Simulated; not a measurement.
# K2NiO2, a composed functional: a self-consistent calculation at fixed positions

Program: an electronic-structure code (development build), plane waves with its own PAW datasets. The cell is strained, with displaced atoms. It was generated, and needn't be a real material.

## Input

Lengths are in Å, energies in eV and positions fractional. Keys for the starting density, mixing and convergence are left out.

```yaml
crystal:
  lattice:
    - [-0.012986, 3.85471, -0.009582]
    - [3.851355, -0.012986, 0.018119]
    - [1.889759, 1.936422, -6.279379]
  atoms:
    - { symbol: K, position: [0.688984, 0.689398, 0.617592] }
    - { symbol: K, position: [0.328095, 0.356812, 0.30503] }
    - { symbol: Ni, position: [0.013067, 0.028437, 0.014004] }
    - { symbol: O, position: [0.84922, 0.917829, 0.244752] }
    - { symbol: O, position: [0.095715, 0.148058, 0.76054] }
kpoints:
  mp_grid: { grid: [5, 5, 3], shift: [0.0, 0.5, 0.0] }
magnetization:
  spin_polarized: false
scf:
  occupations: { method: fermi_dirac }
  lower_state_search: "off"
hamiltonian:
  pseudopotentials: { kind: paw }
  xc: { exchange: r2scan, correlation: pbe }
basis:
  ecutwfc: 500
```

## Result

- Free energy: -10065.4127 eV per cell, -2013.0825 eV per atom (its zero depends on the PAW datasets)
- Energy extrapolated to zero smearing: -10065.2905 eV per cell
- Valence electrons: 48
- k-points at the start of the run: 38
- Spin: not polarised

Electrons near each atom are the smooth valence density's integral over a sphere (radii in Å: K 1.40, Ni 1.38, O 0.95). The spheres may overlap, only waves up to 11 Å⁻¹ are summed, and the values aren't ionic charges.

| Atom | Electrons |
|---|---|
| K 1 | 7.94 |
| K 2 | 7.90 |
| Ni 3 | 20.12 |
| O 4 | 6.07 |
| O 5 | 5.77 |

Long-wave Fourier components of the smooth valence density, as its integral over the cell times exp(-iG·r), in electrons:

| h k l | d, Å | Re | Im |
|---|---|---|---|
| 0 0 1 | 6.283 | 9.10 | -3.44 |
| 0 1 0 | 3.692 | 16.0 | -3.30 |
| 1 0 1 | 3.690 | 15.8 | -2.52 |
| 1 0 0 | 3.680 | 16.8 | 0.30 |
| 0 1 1 | 3.672 | 15.8 | -5.95 |
| 0 0 2 | 3.142 | 0.69 | -4.03 |
| 0 1 -1 | 2.848 | 16.6 | -3.76 |
| 1 0 2 | 2.843 | 15.8 | -0.19 |
| 1 0 -1 | 2.829 | 16.4 | -3.80 |
| 0 1 2 | 2.822 | 15.4 | 0.01 |
| 1 -1 0 | 2.734 | 29.8 | 5.23 |
| 1 1 1 | 2.715 | 29.6 | -4.38 |
| 1 -1 1 | 2.516 | 9.04 | -1.03 |
| 1 -1 -1 | 2.497 | 6.64 | 3.00 |

This state isn't known to be the ground state.
